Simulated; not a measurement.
# S14C, r2SCAN: a self-consistent calculation at fixed positions

Program: an electronic-structure code (development build), plane waves with its own PAW datasets. The cell matches entry 1539123 of the Crystallography Open Database, at 1.033 times its volume per atom.

## Input

Lengths are in Å, energies in eV and positions fractional. Keys for the starting density, mixing and convergence are left out.

```yaml
crystal:
  lattice:
    - [5.391673, 3.112887, 3.891961]
    - [-5.391673, 3.112887, 3.891961]
    - [0.0, -6.225765, 3.891961]
  atoms:
    - { symbol: S, position: [0.30717, 0.69283, 0.0] }
    - { symbol: S, position: [0.0, 0.30717, 0.69283] }
    - { symbol: S, position: [0.69283, 0.0, 0.30717] }
    - { symbol: S, position: [0.69283, 0.30717, 0.0] }
    - { symbol: S, position: [0.0, 0.69283, 0.30717] }
    - { symbol: S, position: [0.30717, 0.0, 0.69283] }
    - { symbol: S, position: [0.22734, 0.84304, 0.22734] }
    - { symbol: S, position: [0.22734, 0.22734, 0.84304] }
    - { symbol: S, position: [0.84304, 0.22734, 0.22734] }
    - { symbol: S, position: [0.77266, 0.15696, 0.77266] }
    - { symbol: S, position: [0.15696, 0.77266, 0.77266] }
    - { symbol: S, position: [0.77266, 0.77266, 0.15696] }
    - { symbol: C, position: [0.5, 0.5, 0.5] }
    - { symbol: S, position: [0.36608, 0.36608, 0.36608] }
    - { symbol: S, position: [0.63392, 0.63392, 0.63392] }
kpoints:
  mp_grid: { grid: [3, 3, 3], shift: [0.0, 0.0, 0.0] }
magnetization:
  spin_polarized: false
scf:
  occupations: { method: gaussian, width: 0.0284 }
  lower_state_search: "off"
hamiltonian:
  pseudopotentials: { kind: paw }
  xc: r2scan
basis:
  ecutwfc: 500
```

## Result

- Free energy: -12932.1323 eV per cell, -862.1422 eV per atom (its zero depends on the PAW datasets)
- Energy extrapolated to zero smearing: -12932.1323 eV per cell
- Valence electrons: 88
- k-points at the start of the run: 6
- Spin: not polarised

Electrons near each atom are the smooth valence density's integral over a sphere (radii in Å: S 1.32, C 1.06). The spheres may overlap, only waves up to 11 Å⁻¹ are summed, and the values aren't ionic charges.

| Atom | Electrons |
|---|---|
| S 1 | 5.47 |
| S 2 | 5.47 |
| S 3 | 5.47 |
| S 4 | 5.47 |
| S 5 | 5.47 |
| S 6 | 5.47 |
| S 7 | 5.46 |
| S 8 | 5.46 |
| S 9 | 5.46 |
| S 10 | 5.46 |
| S 11 | 5.46 |
| S 12 | 5.46 |
| C 13 | 4.26 |
| S 14 | 5.67 |
| S 15 | 5.67 |

Long-wave Fourier components of the smooth valence density, as its integral over the cell times exp(-iG·r), in electrons:

| h k l | d, Å | Re | Im |
|---|---|---|---|
| 0 0 1 | 7.293 | 1.20 | 0.00 |
| 0 1 0 | 7.293 | 1.20 | 0.00 |
| 1 0 0 | 7.293 | 1.20 | 0.00 |
| 0 1 -1 | 5.392 | -5.29 | 0.00 |
| 1 0 -1 | 5.392 | -5.29 | 0.00 |
| 1 -1 0 | 5.392 | -5.29 | 0.00 |
| 0 1 1 | 4.950 | 12.2 | 0.00 |
| 1 0 1 | 4.950 | 12.2 | 0.00 |
| 1 1 0 | 4.950 | 12.2 | 0.00 |
| 1 -1 1 | 4.335 | -9.48 | 0.00 |
| 1 -1 -1 | 4.335 | -9.48 | 0.00 |
| 1 1 -1 | 4.335 | -9.48 | 0.00 |
| 1 1 1 | 3.892 | 18.0 | 0.00 |
| 0 0 2 | 3.646 | -16.5 | 0.00 |

This state isn't known to be the ground state.
